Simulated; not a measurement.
# Si2Ag2Sr, r2SCAN: a self-consistent calculation at fixed positions

Program: an electronic-structure code (development build), plane waves with its own PAW datasets. The cell is strained, with displaced atoms. It was generated, and needn't be a real material.

## Input

Lengths are in Å, energies in eV and positions fractional. Keys for the starting density, mixing and convergence are left out.

```yaml
crystal:
  lattice:
    - [0.023767, 4.421161, -0.152743]
    - [4.587987, 0.023767, 0.015594]
    - [2.287221, 2.405198, -5.436265]
  atoms:
    - { symbol: Si, position: [0.361737, 0.414872, 0.234172] }
    - { symbol: Si, position: [0.607169, 0.615134, 0.798199] }
    - { symbol: Ag, position: [0.716335, 0.245925, 0.492651] }
    - { symbol: Ag, position: [0.194533, 0.752663, 0.50363] }
    - { symbol: Sr, position: [0.989878, 0.000933, 0.994262] }
kpoints:
  mp_grid: { grid: [5, 4, 4], shift: [0.0, 0.5, 0.0] }
magnetization:
  spin_polarized: false
scf:
  occupations: { method: fermi_dirac }
  lower_state_search: "off"
hamiltonian:
  pseudopotentials: { kind: paw }
  xc: r2scan
basis:
  ecutwfc: 500
```

## Result

- Free energy: -20042.3282 eV per cell, -4008.4656 eV per atom (its zero depends on the PAW datasets)
- Energy extrapolated to zero smearing: -20042.3032 eV per cell
- Valence electrons: 56
- k-points at the start of the run: 40
- Spin: not polarised

Electrons near each atom are the smooth valence density's integral over a sphere (radii in Å: Si 1.40, Ag 1.40, Sr 1.40). The spheres may overlap, only waves up to 11 Å⁻¹ are summed, and the values aren't ionic charges.

| Atom | Electrons |
|---|---|
| Si 1 | 3.33 |
| Si 2 | 3.32 |
| Ag 3 | 18.11 |
| Ag 4 | 18.15 |
| Sr 5 | 8.02 |

Long-wave Fourier components of the smooth valence density, as its integral over the cell times exp(-iG·r), in electrons:

| h k l | d, Å | Re | Im |
|---|---|---|---|
| 0 0 1 | 5.358 | -24.5 | -0.22 |
| 0 1 0 | 4.229 | 3.55 | 0.30 |
| 0 1 1 | 4.206 | 1.55 | 0.79 |
| 1 0 1 | 4.183 | 1.82 | 0.34 |
| 1 0 0 | 3.986 | 5.22 | 0.68 |
| 1 1 1 | 3.198 | -17.9 | -7.54 |
| 1 -1 0 | 3.163 | -17.9 | -6.32 |
| 1 0 2 | 2.875 | 4.99 | 0.53 |
| 0 1 -1 | 2.829 | 5.30 | -0.18 |
| 0 1 2 | 2.808 | 7.20 | 0.09 |
| 1 1 2 | 2.801 | 27.4 | 7.74 |
| 1 -1 1 | 2.791 | 27.6 | 7.26 |
| 1 1 0 | 2.694 | 26.5 | 6.75 |
| 1 0 -1 | 2.688 | 2.38 | -0.40 |

This state isn't known to be the ground state.
